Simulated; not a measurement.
# La2Si4Al2, BLYP: a self-consistent calculation at fixed positions

Program: an electronic-structure code (development build), plane waves with its own PAW datasets. The cell is disordered. It was generated, and needn't be a real material.

## Input

Lengths are in Å, energies in eV and positions fractional. Keys for the starting density, mixing and convergence are left out.

```yaml
crystal:
  lattice:
    - [5.800265, -0.028371, -0.095519]
    - [-0.241809, 5.587231, 0.367993]
    - [-2.028805, 0.817334, 6.056601]
  atoms:
    - { symbol: La, position: [0.061889, 0.230961, 0.645698] }
    - { symbol: La, position: [0.370485, 0.079993, 0.265351] }
    - { symbol: Si, position: [0.645922, 0.928973, 0.779372] }
    - { symbol: Si, position: [0.558964, 0.560099, 0.03219] }
    - { symbol: Si, position: [0.008648, 0.693358, 0.80071] }
    - { symbol: Si, position: [0.814638, 0.733455, 0.383506] }
    - { symbol: Al, position: [0.105457, 0.578338, 0.216395] }
    - { symbol: Al, position: [0.523079, 0.532848, 0.588585] }
kpoints:
  mp_grid: { grid: [4, 4, 3], shift: [0.0, 0.5, 0.0] }
magnetization:
  spin_polarized: false
scf:
  occupations: { method: fermi_dirac }
  lower_state_search: "off"
hamiltonian:
  pseudopotentials: { kind: paw }
  xc: blyp
basis:
  ecutwfc: 420
```

## Result

- Free energy: -16176.1738 eV per cell, -2022.0217 eV per atom (its zero depends on the PAW datasets)
- Energy extrapolated to zero smearing: -16176.0699 eV per cell
- Valence electrons: 44
- k-points at the start of the run: 24
- Spin: not polarised

Electrons near each atom are the smooth valence density's integral over a sphere (radii in Å: La 1.40, Si 1.40, Al 1.40). The spheres may overlap, only waves up to 11 Å⁻¹ are summed, and the values aren't ionic charges.

| Atom | Electrons |
|---|---|
| La 1 | 8.30 |
| La 2 | 8.25 |
| Si 3 | 3.24 |
| Si 4 | 3.11 |
| Si 5 | 3.37 |
| Si 6 | 3.36 |
| Al 7 | 2.16 |
| Al 8 | 2.06 |

Long-wave Fourier components of the smooth valence density, as the integral over the cell of the density times exp(-iG·r), in electrons:

| h k l | d, Å | Re | Im |
|---|---|---|---|
| 0 0 1 | 5.957 | -5.01 | 0.54 |
| 0 1 0 | 5.488 | 2.88 | -2.57 |
| 1 0 0 | 5.473 | 1.13 | -3.82 |
| 1 0 -1 | 4.913 | -0.16 | -7.47 |
| 0 1 1 | 4.502 | -0.64 | 1.43 |
| 1 -1 -1 | 3.957 | 7.73 | -4.92 |
| 1 1 0 | 3.913 | -9.20 | -4.58 |
| 1 -1 0 | 3.839 | 3.60 | -0.89 |
| 0 1 -1 | 3.690 | -2.53 | 5.77 |
| 1 0 1 | 3.498 | -5.98 | 7.51 |
| 1 1 -1 | 3.422 | 1.27 | -0.66 |
| 1 1 1 | 3.138 | 3.26 | 5.33 |
| 1 0 -2 | 3.074 | 2.07 | 6.04 |
| 0 0 2 | 2.979 | -5.97 | -1.99 |

This state isn't known to be the ground state.
